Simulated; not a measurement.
# AuMn2Si2, PBE with spin-orbit coupling: a self-consistent calculation at fixed positions

Program: an electronic-structure code (development build), plane waves with its own PAW datasets. The cell is a known structure type with other elements put in, at an estimated volume. It was generated, and needn't be a real material.

## Input

Lengths are in Å, energies in eV and positions fractional. Keys for the starting density, mixing and convergence are left out.

```yaml
crystal:
  lattice:
    - [0.0, 3.84576406, 0.0]
    - [3.84576406, 0.0, 0.0]
    - [1.92288253, 1.92288253, -5.04357717]
  atoms:
    - { symbol: Au, position: [0.0, 0.0, 0.0] }
    - { symbol: Mn, position: [0.75, 0.25, 0.5], spin: 4.5, spin_axis: [0.33558, 0.33558, -0.88021] }
    - { symbol: Mn, position: [0.25, 0.75, 0.5], spin: 4.5, spin_axis: [0.33558, 0.33558, -0.88021] }
    - { symbol: Si, position: [0.375, 0.375, 0.25] }
    - { symbol: Si, position: [0.625, 0.625, 0.75] }
kpoints:
  mp_grid: { grid: [5, 5, 4], shift: [0.0, 0.0, 0.0] }
magnetization:
  noncollinear: true
  spin_orbit: true
scf:
  occupations: { method: fermi_dirac }
hamiltonian:
  pseudopotentials: { kind: paw_fr }
  xc: pbe
basis:
  ecutwfc: 420
```

## Result

- Free energy: -22255.8769 eV per cell, -4451.1754 eV per atom (its zero depends on the PAW datasets)
- Energy extrapolated to zero smearing: -22255.8136 eV per cell
- Valence electrons: 57
- k-points at the start of the run: 33
- Spin: spinor wavefunctions
- Total spin moment of the cell: about (0.1, 0.1, -3.4) μB

Electrons near each atom are the smooth valence density's integral over a sphere (radii in Å: Au 1.40, Mn 1.40, Si 1.40). The spheres may overlap, only waves up to 11 Å⁻¹ are summed, and the values aren't ionic charges. The spin moments are the program's own, under a smooth weight round each atom that overlaps its neighbours', so an atom can show some of a neighbour's spin and they needn't add up to the total.

| Atom | Electrons | Spin moment (x, y, z), μB |
|---|---|---|
| Au 1 | 17.68 | 0.00, 0.00, 0.03 |
| Mn 2 | 14.96 | 0.06, 0.06, -1.71 |
| Mn 3 | 14.96 | 0.06, 0.06, -1.71 |
| Si 4 | 3.81 | 0.00, 0.00, 0.02 |
| Si 5 | 3.81 | 0.00, 0.00, 0.02 |

Long-wave Fourier components of the smooth valence density, as its integral over the cell times exp(-iG·r), in electrons:

| h k l | d, Å | Re | Im |
|---|---|---|---|
| 0 0 1 | 5.044 | -10.3 | 0.00 |
| 0 1 1 | 3.594 | 11.1 | 0.00 |
| 1 0 1 | 3.594 | 11.1 | 0.00 |
| 0 1 0 | 3.594 | 11.1 | 0.00 |
| 1 0 0 | 3.594 | 11.1 | 0.00 |
| 1 -1 0 | 2.719 | -7.28 | 0.00 |
| 1 1 1 | 2.719 | -7.28 | 0.00 |
| 0 1 2 | 2.531 | 10.7 | 0.00 |
| 1 0 2 | 2.531 | 10.7 | 0.00 |
| 0 1 -1 | 2.531 | 10.7 | 0.00 |
| 1 0 -1 | 2.531 | 10.7 | 0.00 |
| 0 0 2 | 2.522 | 27.2 | 0.00 |
| 1 1 2 | 2.394 | 26.8 | 0.00 |
| 1 -1 1 | 2.394 | 26.8 | 0.00 |

This state isn't known to be the ground state.
